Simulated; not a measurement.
# O2LiCr, PBE +U: a self-consistent calculation at fixed positions

Program: an electronic-structure code (development build), plane waves with its own PAW datasets. The cell is strained, with displaced atoms. It was generated, and needn't be a real material.

## Input

Lengths are in Å, energies in eV and positions fractional. Keys for the starting density, mixing and convergence are left out.

```yaml
crystal:
  lattice:
    - [2.88657, 0.029612, -0.025813]
    - [-1.417641, 2.492377, 0.014005]
    - [-0.059899, -1.669349, 4.819752]
  atoms:
    - { symbol: O, position: [0.213482, 0.480237, 0.7261] }
    - { symbol: O, position: [0.759381, 0.503118, 0.276358] }
    - { symbol: Li, position: [0.982795, 0.997982, 0.998096] }
    - { symbol: Cr, position: [0.508304, 0.023269, 0.507806] }
kpoints:
  mp_grid: { grid: [7, 7, 4], shift: [0.0, 0.5, 0.0] }
magnetization:
  spin_polarized: true
scf:
  occupations: { method: fermi_dirac }
hamiltonian:
  pseudopotentials: { kind: paw }
  xc: pbe
  hubbard:
    projectors: all-electron-ortho-atomic
    sites:
      - { species: Cr, l: d, u_eff: 5.78 }
      - { species: O, l: p, u_eff: 0.0 }
    v: [{ species: [Cr, O], l: [d, p], v: 1.55, r_cut: 2.278 }]
basis:
  ecutwfc: 420
```

## Result

- Free energy: -4718.5637 eV per cell, -1179.6409 eV per atom (its zero depends on the PAW datasets)
- Energy extrapolated to zero smearing: -4718.5637 eV per cell
- Valence electrons: 29
- k-points at the start of the run: 99
- Spin: collinear
- Total spin moment of the cell: about 3.0 μB

Electrons near each atom are the smooth valence density's integral over a sphere (radii in Å: O 0.95, Li 1.40, Cr 1.40). The spheres may overlap, only waves up to 11 Å⁻¹ are summed, and the values aren't ionic charges. The spin moments are the program's own, from other spheres that don't overlap.

| Atom | Electrons | Spin moment, μB |
|---|---|---|
| O 1 | 5.80 | 0.00 |
| O 2 | 5.77 | -0.01 |
| Li 3 | 3.32 | 0.00 |
| Cr 4 | 14.25 | 2.37 |

Long-wave Fourier components of the smooth valence density, as the integral over the cell of the density times exp(-iG·r), in electrons:

| h k l | d, Å | Re | Im |
|---|---|---|---|
| 0 0 1 | 4.820 | -10.9 | 0.59 |
| 1 0 0 | 2.480 | -5.31 | 0.69 |
| 0 1 -1 | 2.470 | -5.70 | 0.83 |
| 1 -1 0 | 2.450 | -6.90 | -0.60 |
| 0 0 2 | 2.410 | 2.36 | -0.63 |
| 1 0 -1 | 2.394 | 2.02 | -0.57 |
| 0 1 0 | 2.369 | 1.94 | -1.52 |
| 1 -1 1 | 2.334 | 2.18 | 0.35 |
| 1 -1 -1 | 2.060 | 14.6 | 1.36 |
| 0 1 -2 | 2.059 | 14.5 | 0.07 |
| 1 0 1 | 2.055 | 14.3 | -0.04 |
| 1 0 -2 | 1.916 | -3.92 | -0.06 |
| 0 1 1 | 1.895 | -3.42 | 1.31 |
| 1 -1 2 | 1.868 | -2.64 | 0.23 |

This state isn't known to be the ground state.
